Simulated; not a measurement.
# CuAu2P2O8, r2SCAN: a self-consistent calculation at fixed positions

Program: an electronic-structure code (development build), plane waves with its own PAW datasets. The cell is a known structure type with other elements put in, at an estimated volume. It was generated, and needn't be a real material.

## Input

Lengths are in Å, energies in eV and positions fractional. Keys for the starting density, mixing and convergence are left out.

```yaml
crystal:
  lattice:
    - [4.65333541, 0.0, 0.0]
    - [1.85762906, 5.08280505, 0.0]
    - [0.41726021, 1.72956579, 6.27126671]
  atoms:
    - { symbol: Cu, position: [0.0, 0.0, 0.0] }
    - { symbol: Au, position: [0.2932, 0.28014, 0.31066] }
    - { symbol: Au, position: [0.7068, 0.71986, 0.68934] }
    - { symbol: P, position: [0.37203, 0.3199, 0.78682] }
    - { symbol: P, position: [0.62797, 0.6801, 0.21318] }
    - { symbol: O, position: [0.798, 0.3928, 0.3243] }
    - { symbol: O, position: [0.202, 0.6072, 0.6757] }
    - { symbol: O, position: [0.311, 0.6921, 0.1636] }
    - { symbol: O, position: [0.689, 0.3079, 0.8364] }
    - { symbol: O, position: [0.2297, 0.2256, 0.9932] }
    - { symbol: O, position: [0.7703, 0.7744, 0.0068] }
    - { symbol: O, position: [0.3801, 0.1346, 0.6523] }
    - { symbol: O, position: [0.6199, 0.8654, 0.3477] }
kpoints:
  mp_grid: { grid: [4, 4, 3], shift: [0.0, 0.0, 0.0] }
magnetization:
  spin_polarized: false
scf:
  occupations: { method: fermi_dirac }
  lower_state_search: "off"
hamiltonian:
  pseudopotentials: { kind: paw }
  xc: r2scan
basis:
  ecutwfc: 500
```

## Result

- Free energy: -39019.2862 eV per cell, -3001.4836 eV per atom (its zero depends on the PAW datasets)
- Energy extrapolated to zero smearing: -39019.1883 eV per cell
- Valence electrons: 115
- k-points at the start of the run: 26
- Spin: not polarised

Electrons near each atom are the smooth valence density's integral over a sphere (radii in Å: Cu 1.40, Au 1.40, P 1.39, O 0.95). The spheres may overlap, only waves up to 11 Å⁻¹ are summed, and the values aren't ionic charges.

| Atom | Electrons |
|---|---|
| Cu 1 | 19.38 |
| Au 2 | 17.80 |
| Au 3 | 17.80 |
| P 4 | 10.79 |
| P 5 | 10.79 |
| O 6 | 5.95 |
| O 7 | 5.95 |
| O 8 | 5.99 |
| O 9 | 5.99 |
| O 10 | 6.00 |
| O 11 | 6.00 |
| O 12 | 5.98 |
| O 13 | 5.98 |

Long-wave Fourier components of the smooth valence density, as its integral over the cell times exp(-iG·r), in electrons:

| h k l | d, Å | Re | Im |
|---|---|---|---|
| 0 0 1 | 6.271 | 12.3 | 0.00 |
| 0 1 0 | 4.900 | 4.80 | 0.00 |
| 0 1 1 | 4.482 | 4.53 | 0.00 |
| 1 0 0 | 4.368 | -2.48 | 0.00 |
| 1 1 0 | 4.005 | -17.1 | 0.00 |
| 1 1 1 | 3.706 | 22.0 | 0.00 |
| 1 0 -1 | 3.640 | 34.1 | 0.00 |
| 1 0 1 | 3.532 | 5.27 | 0.00 |
| 0 1 -1 | 3.442 | 27.6 | 0.00 |
| 0 0 2 | 3.136 | -9.57 | 0.00 |
| 1 1 -1 | 3.120 | 23.5 | 0.00 |
| 0 1 2 | 3.032 | 47.6 | 0.00 |
| 1 -1 0 | 2.820 | 34.0 | 0.00 |
| 1 -1 -1 | 2.757 | 7.93 | 0.00 |

This state isn't known to be the ground state.
